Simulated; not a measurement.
# Co2Be2O6, RPBE: a self-consistent calculation at fixed positions

Program: an electronic-structure code (development build), plane waves with its own PAW datasets. The cell is a known structure type with other elements put in, at an estimated volume. It was generated, and needn't be a real material.

## Input

Lengths are in Å, energies in eV and positions fractional. Keys for the starting density, mixing and convergence are left out.

```yaml
crystal:
  lattice:
    - [2.18939555, 3.79214365, 0.0]
    - [-2.18939555, 3.79214365, 0.0]
    - [0.0, -2.52809544, 4.21959564]
  atoms:
    - { symbol: Co, position: [0.0, 0.0, 0.0] }
    - { symbol: Co, position: [0.5, 0.5, 0.5] }
    - { symbol: Be, position: [0.25, 0.25, 0.75] }
    - { symbol: Be, position: [0.75, 0.75, 0.25] }
    - { symbol: O, position: [0.539, 0.961, 0.75] }
    - { symbol: O, position: [0.25, 0.539, 0.75] }
    - { symbol: O, position: [0.961, 0.25, 0.75] }
    - { symbol: O, position: [0.461, 0.039, 0.25] }
    - { symbol: O, position: [0.75, 0.461, 0.25] }
    - { symbol: O, position: [0.039, 0.75, 0.25] }
kpoints:
  mp_grid: { grid: [5, 5, 4], shift: [0.5, 0.5, 0.0] }
magnetization:
  spin_polarized: false
scf:
  occupations: { method: gaussian, width: 0.0852 }
  lower_state_search: "off"
hamiltonian:
  pseudopotentials: { kind: paw }
  xc: rpbe
basis:
  ecutwfc: 420
```

## Result

- Free energy: -13854.6943 eV per cell, -1385.4694 eV per atom (its zero depends on the PAW datasets)
- Energy extrapolated to zero smearing: -13854.6844 eV per cell
- Valence electrons: 74
- k-points at the start of the run: 33
- Spin: not polarised

Electrons near each atom are the smooth valence density's integral over a sphere (radii in Å: Co 1.39, Be 1.31, O 0.95). The spheres may overlap, only waves up to 11 Å⁻¹ are summed, and the values aren't ionic charges.

| Atom | Electrons |
|---|---|
| Co 1 | 18.05 |
| Co 2 | 18.05 |
| Be 3 | 9.43 |
| Be 4 | 9.43 |
| O 5 | 5.91 |
| O 6 | 5.91 |
| O 7 | 5.91 |
| O 8 | 5.91 |
| O 9 | 5.91 |
| O 10 | 5.91 |

Long-wave Fourier components of the smooth valence density, as its integral over the cell times exp(-iG·r), in electrons:

| h k l | d, Å | Re | Im |
|---|---|---|---|
| 1 1 0 | 3.253 | 19.4 | 0.00 |
| 0 1 -1 | 3.253 | 19.4 | 0.00 |
| 1 0 -1 | 3.253 | 19.4 | 0.00 |
| 0 1 1 | 2.430 | 26.8 | 0.00 |
| 1 0 1 | 2.430 | 26.8 | 0.00 |
| 1 1 -2 | 2.430 | 26.8 | 0.00 |
| 1 2 -1 | 2.189 | 11.6 | 0.00 |
| 2 1 -1 | 2.189 | 11.6 | 0.00 |
| 1 -1 0 | 2.189 | 11.6 | 0.00 |
| 0 0 2 | 2.110 | -0.40 | 0.00 |
| 1 2 0 | 1.943 | -14.1 | 0.00 |
| 1 2 -2 | 1.943 | 14.2 | 0.00 |
| 2 1 0 | 1.943 | 14.1 | 0.00 |
| 2 1 -2 | 1.943 | -14.2 | 0.00 |

This state isn't known to be the ground state.
